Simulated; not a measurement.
# Pt2Pb2, PBE: a self-consistent calculation at fixed positions

Program: an electronic-structure code (development build), plane waves with its own PAW datasets. The cell is a known structure type with other elements put in, at an estimated volume. It was generated, and needn't be a real material.

## Input

Lengths are in Å, energies in eV and positions fractional. Keys for the starting density, mixing and convergence are left out.

```yaml
crystal:
  lattice:
    - [4.330948, 0.0, 0.0]
    - [-2.165474, 3.750712, 0.0]
    - [0.0, 0.0, 5.510291]
  atoms:
    - { symbol: Pt, position: [0.0, 0.0, 0.0] }
    - { symbol: Pt, position: [0.0, 0.0, 0.5] }
    - { symbol: Pb, position: [0.33333, 0.66667, 0.25] }
    - { symbol: Pb, position: [0.66666, 0.33333, 0.75] }
kpoints:
  mp_grid: { grid: [5, 5, 3], shift: [0.0, 0.0, 0.0] }
magnetization:
  spin_polarized: false
scf:
  occupations: { method: fermi_dirac }
  lower_state_search: "off"
hamiltonian:
  pseudopotentials: { kind: paw }
  xc: pbe
basis:
  ecutwfc: 420
```

## Result

- Free energy: -48859.8006 eV per cell, -12214.9501 eV per atom (its zero depends on the PAW datasets)
- Energy extrapolated to zero smearing: -48859.7842 eV per cell
- Valence electrons: 64
- k-points at the start of the run: 10
- Spin: not polarised

Electrons near each atom are the smooth valence density's integral over a sphere (radii in Å: Pt 1.40, Pb 1.40). The spheres may overlap, only waves up to 11 Å⁻¹ are summed, and the values aren't ionic charges.

| Atom | Electrons |
|---|---|
| Pt 1 | 17.03 |
| Pt 2 | 17.03 |
| Pb 3 | 12.08 |
| Pb 4 | 12.08 |

Long-wave Fourier components of the smooth valence density, as its integral over the cell times exp(-iG·r), in electrons:

| h k l | d, Å | Re | Im |
|---|---|---|---|
| 1 0 0 | 3.751 | 16.8 | 0.00 |
| 1 -1 0 | 3.751 | 16.8 | 0.00 |
| 0 1 0 | 3.751 | 16.8 | 0.00 |
| 1 0 1 | 3.101 | -13.3 | 0.00 |
| 1 0 -1 | 3.101 | 13.3 | 0.00 |
| 1 -1 1 | 3.101 | 13.3 | 0.00 |
| 1 -1 -1 | 3.101 | -13.3 | 0.00 |
| 0 1 1 | 3.101 | 13.3 | 0.00 |
| 0 1 -1 | 3.101 | -13.3 | 0.00 |
| 0 0 2 | 2.755 | 6.36 | 0.00 |
| 1 0 2 | 2.220 | 20.2 | 0.00 |
| 1 0 -2 | 2.220 | 20.2 | 0.00 |
| 1 -1 2 | 2.220 | 20.2 | 0.00 |
| 1 -1 -2 | 2.220 | 20.2 | 0.00 |

This state isn't known to be the ground state.
